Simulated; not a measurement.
# KAuSn3, a composed functional: a self-consistent calculation at fixed positions

Program: an electronic-structure code (development build), plane waves with its own PAW datasets. The cell is a known structure type with other elements put in, at an estimated volume, with no exact symmetry. It was generated, and needn't be a real material.

## Input

Lengths are in Å, energies in eV and positions fractional. Keys for the starting density, mixing and convergence are left out.

```yaml
crystal:
  lattice:
    - [-0.04381696, 4.88504467, 0.0415664]
    - [4.71105065, -0.04381696, -0.00025238]
    - [2.33389755, 2.37440672, -5.37610504]
  atoms:
    - { symbol: K, position: [0.014826, 0.026305, 0.011199] }
    - { symbol: Au, position: [0.413144, 0.356869, 0.250192] }
    - { symbol: Sn, position: [0.601557, 0.610646, 0.810213] }
    - { symbol: Sn, position: [0.259147, 0.716883, 0.517358] }
    - { symbol: Sn, position: [0.769918, 0.184016, 0.531155] }
kpoints:
  mp_grid: { grid: [4, 4, 4], shift: [0.5, 0.0, 0.5] }
magnetization:
  spin_polarized: false
scf:
  occupations: { method: fermi_dirac }
  lower_state_search: "off"
hamiltonian:
  pseudopotentials: { kind: paw }
  xc: { exchange: { rpbe: 0.4, pbe: 0.6 }, correlation: pbesol }
basis:
  ecutwfc: 420
```

## Result

- Free energy: -32824.6700 eV per cell, -6564.9340 eV per atom (its zero depends on the PAW datasets)
- Energy extrapolated to zero smearing: -32824.6372 eV per cell
- Valence electrons: 70
- k-points at the start of the run: 32
- Spin: not polarised

Electrons near each atom are the smooth valence density's integral over a sphere (radii in Å: K 1.40, Au 1.40, Sn 1.40). The spheres may overlap, only waves up to 11 Å⁻¹ are summed, and the values aren't ionic charges.

| Atom | Electrons |
|---|---|
| K 1 | 7.90 |
| Au 2 | 18.07 |
| Sn 3 | 12.63 |
| Sn 4 | 12.33 |
| Sn 5 | 12.39 |

Long-wave Fourier components of the smooth valence density, as its integral over the cell times exp(-iG·r), in electrons:

| h k l | d, Å | Re | Im |
|---|---|---|---|
| 0 0 1 | 5.396 | -11.3 | -2.54 |
| 1 0 0 | 4.478 | -14.2 | -2.17 |
| 1 0 1 | 4.421 | -11.9 | 6.63 |
| 0 1 0 | 4.317 | -8.90 | -5.39 |
| 0 1 1 | 4.317 | -15.8 | 2.55 |
| 1 -1 0 | 3.422 | 10.3 | 3.48 |
| 1 1 1 | 3.360 | 8.92 | -5.87 |
| 1 0 -1 | 2.920 | 13.1 | -2.17 |
| 1 -1 -1 | 2.905 | 27.4 | 0.24 |
| 1 -1 1 | 2.874 | 16.5 | -11.2 |
| 1 0 2 | 2.873 | 17.5 | -3.74 |
| 1 1 0 | 2.868 | 23.1 | 5.69 |
| 0 1 -1 | 2.859 | 14.0 | -1.02 |
| 0 1 2 | 2.859 | 12.8 | -0.47 |

This state isn't known to be the ground state.
